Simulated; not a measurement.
# Ge6Hf10, r2SCAN: a self-consistent calculation at fixed positions

Program: an electronic-structure code (development build), plane waves with its own PAW datasets. The cell is a known structure type with other elements put in, at an estimated volume. It was generated, and needn't be a real material.

## Input

Lengths are in Å, energies in eV and positions fractional. Keys for the starting density, mixing and convergence are left out.

```yaml
crystal:
  lattice:
    - [7.881418, 0.0, 0.0]
    - [-3.940709, 6.825509, 0.0]
    - [0.0, 0.0, 5.398244]
  atoms:
    - { symbol: Ge, position: [0.615, 0.0, 0.25] }
    - { symbol: Ge, position: [0.615, 0.615, 0.75] }
    - { symbol: Ge, position: [0.0, 0.615, 0.25] }
    - { symbol: Ge, position: [0.385, 0.0, 0.75] }
    - { symbol: Ge, position: [0.385, 0.385, 0.25] }
    - { symbol: Ge, position: [0.0, 0.385, 0.75] }
    - { symbol: Hf, position: [0.3333, 0.6667, 0.0] }
    - { symbol: Hf, position: [0.6666, 0.3333, 0.5] }
    - { symbol: Hf, position: [0.6667, 0.3333, 0.0] }
    - { symbol: Hf, position: [0.3334, 0.6667, 0.5] }
    - { symbol: Hf, position: [0.24, 0.0, 0.25] }
    - { symbol: Hf, position: [0.24, 0.24, 0.75] }
    - { symbol: Hf, position: [0.0, 0.24, 0.25] }
    - { symbol: Hf, position: [0.76, 0.0, 0.75] }
    - { symbol: Hf, position: [0.76, 0.76, 0.25] }
    - { symbol: Hf, position: [0.0, 0.76, 0.75] }
kpoints:
  mp_grid: { grid: [3, 3, 4], shift: [0.0, 0.0, 0.0] }
magnetization:
  spin_polarized: false
scf:
  occupations: { method: fermi_dirac }
  lower_state_search: "off"
hamiltonian:
  pseudopotentials: { kind: paw }
  xc: r2scan
basis:
  ecutwfc: 500
```

## Result

- Free energy: -183159.3108 eV per cell, -11447.4569 eV per atom (its zero depends on the PAW datasets)
- Energy extrapolated to zero smearing: -183159.1750 eV per cell
- Valence electrons: 344
- k-points at the start of the run: 14
- Spin: not polarised

Electrons near each atom are the smooth valence density's integral over a sphere (radii in Å: Ge 1.40, Hf 1.40). The spheres may overlap, only waves up to 11 Å⁻¹ are summed, and the values aren't ionic charges.

| Atom | Electrons |
|---|---|
| Ge 1 | 13.42 |
| Ge 2 | 13.41 |
| Ge 3 | 13.41 |
| Ge 4 | 13.42 |
| Ge 5 | 13.41 |
| Ge 6 | 13.41 |
| Hf 7 | 24.25 |
| Hf 8 | 24.25 |
| Hf 9 | 24.25 |
| Hf 10 | 24.25 |
| Hf 11 | 24.00 |
| Hf 12 | 24.00 |
| Hf 13 | 24.00 |
| Hf 14 | 24.00 |
| Hf 15 | 24.00 |
| Hf 16 | 24.00 |

Long-wave Fourier components of the smooth valence density, as its integral over the cell times exp(-iG·r), in electrons:

| h k l | d, Å | Re | Im |
|---|---|---|---|
| 0 1 0 | 6.825 | -6.98 | 0.00 |
| 1 0 0 | 6.825 | -7.00 | 0.00 |
| 1 -1 0 | 6.825 | -7.00 | 0.00 |
| 1 0 1 | 4.234 | 0.02 | 0.00 |
| 1 0 -1 | 4.234 | 0.02 | 0.00 |
| 1 -1 1 | 4.234 | -0.02 | 0.00 |
| 1 -1 -1 | 4.234 | -0.02 | 0.00 |
| 1 1 0 | 3.941 | 15.6 | 0.00 |
| 1 -2 0 | 3.941 | 15.6 | 0.00 |
| 2 -1 0 | 3.941 | 15.6 | 0.00 |
| 0 2 0 | 3.413 | -49.0 | 0.00 |
| 2 0 0 | 3.413 | -49.0 | 0.00 |
| 2 -2 0 | 3.413 | -49.0 | 0.00 |
| 1 1 1 | 3.183 | -20.9 | 0.00 |

This state isn't known to be the ground state.
